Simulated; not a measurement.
# Ba3Cd2Sb4In, r2SCAN: a self-consistent calculation at fixed positions

Program: an electronic-structure code (development build), plane waves with its own PAW datasets. The cell is a crystal's, with a point defect. It was generated, and needn't be a real material.

## Input

Lengths are in Å, energies in eV and positions fractional. Keys for the starting density, mixing and convergence are left out.

```yaml
crystal:
  lattice:
    - [0.033313, 4.91705, -0.022353]
    - [9.313867, -2.397494, -0.133362]
    - [3.154775, 0.052548, -7.507179]
  atoms:
    - { symbol: Ba, position: [0.122992, 0.271053, 0.405652] }
    - { symbol: Ba, position: [0.843882, 0.708392, 0.568714] }
    - { symbol: Ba, position: [0.92101, 0.953761, 0.003787] }
    - { symbol: Cd, position: [0.342511, 0.639587, 0.034007] }
    - { symbol: Cd, position: [0.591843, 0.302392, 0.012109] }
    - { symbol: Sb, position: [0.251578, 0.442333, 0.776412] }
    - { symbol: Sb, position: [0.744562, 0.610131, 0.184746] }
    - { symbol: Sb, position: [0.502533, 0.017263, 0.68793] }
    - { symbol: Sb, position: [0.582872, 0.052081, 0.302031] }
    - { symbol: In, position: [0.644419, 0.290165, 0.692597] }
kpoints:
  mp_grid: { grid: [4, 2, 3], shift: [0.5, 0.5, 0.0] }
magnetization:
  spin_polarized: false
scf:
  occupations: { method: methfessel_paxton, width: 0.0205 }
  lower_state_search: "off"
hamiltonian:
  pseudopotentials: { kind: paw }
  xc: r2scan
basis:
  ecutwfc: 500
```

## Result

- Free energy: -66042.5130 eV per cell, -6604.2513 eV per atom (its zero depends on the PAW datasets)
- Energy extrapolated to zero smearing: -66042.5129 eV per cell
- Valence electrons: 143
- k-points at the start of the run: 12
- Spin: not polarised

Electrons near each atom are the smooth valence density's integral over a sphere (radii in Å: Ba 1.40, Cd 1.40, Sb 1.40, In 1.40). The spheres may overlap, only waves up to 11 Å⁻¹ are summed, and the values aren't ionic charges.

| Atom | Electrons |
|---|---|
| Ba 1 | 7.38 |
| Ba 2 | 7.33 |
| Ba 3 | 7.43 |
| Cd 4 | 18.86 |
| Cd 5 | 18.85 |
| Sb 6 | 13.18 |
| Sb 7 | 13.37 |
| Sb 8 | 13.24 |
| Sb 9 | 13.20 |
| In 10 | 11.66 |

Long-wave Fourier components of the smooth valence density, as its integral over the cell times exp(-iG·r), in electrons:

| h k l | d, Å | Re | Im |
|---|---|---|---|
| 0 1 0 | 8.546 | -13.0 | -14.8 |
| 0 0 1 | 7.457 | 24.7 | 4.84 |
| 0 1 1 | 7.241 | -6.96 | 4.11 |
| 0 1 -1 | 4.752 | -34.2 | 8.23 |
| 1 0 0 | 4.736 | -39.1 | 13.1 |
| 1 -1 0 | 4.714 | -12.8 | -3.37 |
| 0 2 1 | 4.586 | -31.4 | -0.09 |
| 0 2 0 | 4.273 | 1.06 | -12.6 |
| 1 0 1 | 4.234 | -0.48 | -9.17 |
| 1 -1 -1 | 4.183 | 6.13 | 8.83 |
| 0 1 2 | 4.068 | 3.97 | 16.7 |
| 1 -1 1 | 3.812 | 2.22 | -5.62 |
| 1 0 -1 | 3.798 | -26.1 | -0.31 |
| 1 1 1 | 3.775 | 21.9 | 12.7 |

This state isn't known to be the ground state.
